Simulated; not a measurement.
# Er2Cs2Se6Zn2, PBE: a self-consistent calculation at fixed positions

Program: an electronic-structure code (development build), plane waves with its own PAW datasets. The cell matches entry 4317674 of the Crystallography Open Database, at 1.049 times its volume per atom.

## Input

Lengths are in Å, energies in eV and positions fractional. Keys for the starting density, mixing and convergence are left out.

```yaml
crystal:
  lattice:
    - [2.09150773, 8.03558428, 0.0]
    - [2.09150773, -8.03558428, 0.0]
    - [0.0, 0.0, -11.03256863]
  atoms:
    - { symbol: Er, position: [0.0, 0.0, 0.0], spin: 3.0 }
    - { symbol: Er, position: [0.0, 0.0, 0.5], spin: -3.0 }
    - { symbol: Cs, position: [0.74114, 0.25886, 0.75], spin: 0.0 }
    - { symbol: Cs, position: [0.25886, 0.74114, 0.25], spin: 0.0 }
    - { symbol: Se, position: [0.38191, 0.61809, 0.94343], spin: 0.0 }
    - { symbol: Se, position: [0.61809, 0.38191, 0.44343], spin: 0.0 }
    - { symbol: Se, position: [0.61809, 0.38191, 0.05657], spin: 0.0 }
    - { symbol: Se, position: [0.38191, 0.61809, 0.55657], spin: 0.0 }
    - { symbol: Se, position: [0.05438, 0.94562, 0.75], spin: 0.0 }
    - { symbol: Se, position: [0.94562, 0.05438, 0.25], spin: 0.0 }
    - { symbol: Zn, position: [0.4595, 0.5405, 0.75], spin: 0.0 }
    - { symbol: Zn, position: [0.5405, 0.4595, 0.25], spin: 0.0 }
kpoints:
  mp_grid: { grid: [5, 5, 2], shift: [0.0, 0.0, 0.5] }
magnetization:
  spin_polarized: true
scf:
  occupations: { method: fermi_dirac, width: 0.1277 }
hamiltonian:
  pseudopotentials: { kind: paw }
  xc: pbe
basis:
  ecutwfc: 420
```

## Result

- Free energy: -74984.9813 eV per cell, -6248.7484 eV per atom (its zero depends on the PAW datasets)
- Energy extrapolated to zero smearing: -74984.8375 eV per cell
- Valence electrons: 182
- k-points at the start of the run: 15
- Spin: collinear
- Total spin moment of the cell: about 0.0 μB

Electrons near each atom are the smooth valence density's integral over a sphere (radii in Å: Er 1.40, Cs 1.40, Se 1.40, Zn 1.40). The spheres may overlap, only waves up to 11 Å⁻¹ are summed, and the values aren't ionic charges. The spin moments are the program's own, from other spheres that don't overlap.

| Atom | Electrons | Spin moment, μB |
|---|---|---|
| Er 1 | 19.79 | 2.69 |
| Er 2 | 19.79 | -2.69 |
| Cs 3 | 6.70 | 0.00 |
| Cs 4 | 6.70 | 0.00 |
| Se 5 | 15.06 | 0.02 |
| Se 6 | 15.06 | -0.02 |
| Se 7 | 15.06 | 0.02 |
| Se 8 | 15.06 | -0.02 |
| Se 9 | 15.11 | 0.00 |
| Se 10 | 15.11 | 0.00 |
| Zn 11 | 11.27 | 0.00 |
| Zn 12 | 11.27 | 0.00 |

Long-wave Fourier components of the smooth valence density, as its integral over the cell times exp(-iG·r), in electrons:

| h k l | d, Å | Re | Im |
|---|---|---|---|
| 1 -1 0 | 8.036 | 74.1 | 0.00 |
| 1 -1 1 | 6.495 | -11.0 | 0.00 |
| 1 -1 -1 | 6.495 | 11.0 | 0.00 |
| 0 0 2 | 5.516 | 18.9 | 0.00 |
| 1 -1 2 | 4.548 | 11.3 | 0.00 |
| 1 -1 -2 | 4.548 | 11.3 | 0.00 |
| 0 1 0 | 4.048 | 0.95 | 0.00 |
| 1 0 0 | 4.048 | 0.95 | 0.00 |
| 2 -2 0 | 4.018 | 7.59 | 0.00 |
| 0 1 1 | 3.800 | -16.1 | 0.00 |
| 0 1 -1 | 3.800 | 16.1 | 0.00 |
| 1 0 1 | 3.800 | 16.1 | 0.00 |
| 1 0 -1 | 3.800 | -16.1 | 0.00 |
| 2 -2 1 | 3.775 | 3.54 | 0.00 |

This state isn't known to be the ground state. An open f shell has many self-consistent states, and a run often ends in a higher one.
